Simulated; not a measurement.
# F4Y2Bi2Ba2, LDA: a self-consistent calculation at fixed positions

Program: an electronic-structure code (development build), plane waves with its own PAW datasets. The cell is a known structure type with other elements put in, at an estimated volume. It was generated, and needn't be a real material.

## Input

Lengths are in Å, energies in eV and positions fractional. Keys for the starting density, mixing and convergence are left out.

```yaml
crystal:
  lattice:
    - [5.818524, 0.0, 0.0]
    - [2.909262, -6.74384, 0.0]
    - [0.0, 0.0, -5.599219]
  atoms:
    - { symbol: F, position: [0.251, 0.0, 0.0] }
    - { symbol: F, position: [0.749, 0.0, 0.5] }
    - { symbol: F, position: [0.749, 0.0, 0.0] }
    - { symbol: F, position: [0.251, 0.0, 0.5] }
    - { symbol: "Y", position: [0.748, 0.504, 0.75] }
    - { symbol: "Y", position: [0.252, 0.496, 0.25] }
    - { symbol: Bi, position: [0.0689, 0.8622, 0.75] }
    - { symbol: Bi, position: [0.9311, 0.1378, 0.25] }
    - { symbol: Ba, position: [0.3971, 0.2058, 0.75] }
    - { symbol: Ba, position: [0.6029, 0.7942, 0.25] }
kpoints:
  mp_grid: { grid: [4, 3, 3], shift: [0.5, 0.0, 0.0] }
magnetization:
  spin_polarized: false
scf:
  occupations: { method: fermi_dirac }
  lower_state_search: "off"
hamiltonian:
  pseudopotentials: { kind: paw }
  xc: lda
basis:
  ecutwfc: 420
```

## Result

- Free energy: -46396.0752 eV per cell, -4639.6075 eV per atom (its zero depends on the PAW datasets)
- Energy extrapolated to zero smearing: -46395.9440 eV per cell
- Valence electrons: 100
- k-points at the start of the run: 12
- Spin: not polarised

Electrons near each atom are the smooth valence density's integral over a sphere (radii in Å: F 0.96, Y 1.40, Bi 1.40, Ba 1.40). The spheres may overlap, only waves up to 11 Å⁻¹ are summed, and the values aren't ionic charges.

| Atom | Electrons |
|---|---|
| F 1 | 6.78 |
| F 2 | 6.78 |
| F 3 | 6.78 |
| F 4 | 6.78 |
| Y 5 | 8.85 |
| Y 6 | 8.85 |
| Bi 7 | 12.91 |
| Bi 8 | 12.91 |
| Ba 9 | 7.52 |
| Ba 10 | 7.52 |

Long-wave Fourier components of the smooth valence density, as its integral over the cell times exp(-iG·r), in electrons:

| h k l | d, Å | Re | Im |
|---|---|---|---|
| 0 1 0 | 6.744 | 29.1 | 0.00 |
| 1 0 0 | 5.343 | 10.4 | 0.00 |
| 1 1 0 | 5.343 | 10.4 | 0.00 |
| 0 1 1 | 4.308 | -5.80 | 0.00 |
| 0 1 -1 | 4.308 | 5.80 | 0.00 |
| 1 0 1 | 3.865 | 1.08 | 0.00 |
| 1 0 -1 | 3.865 | -1.08 | 0.00 |
| 1 1 1 | 3.865 | -1.08 | 0.00 |
| 1 1 -1 | 3.865 | 1.08 | 0.00 |
| 1 2 0 | 3.558 | 8.18 | 0.00 |
| 1 -1 0 | 3.558 | 8.18 | 0.00 |
| 0 2 0 | 3.372 | 24.8 | 0.00 |
| 1 2 1 | 3.003 | -32.0 | 0.00 |
| 1 2 -1 | 3.003 | 32.0 | 0.00 |

This state isn't known to be the ground state.
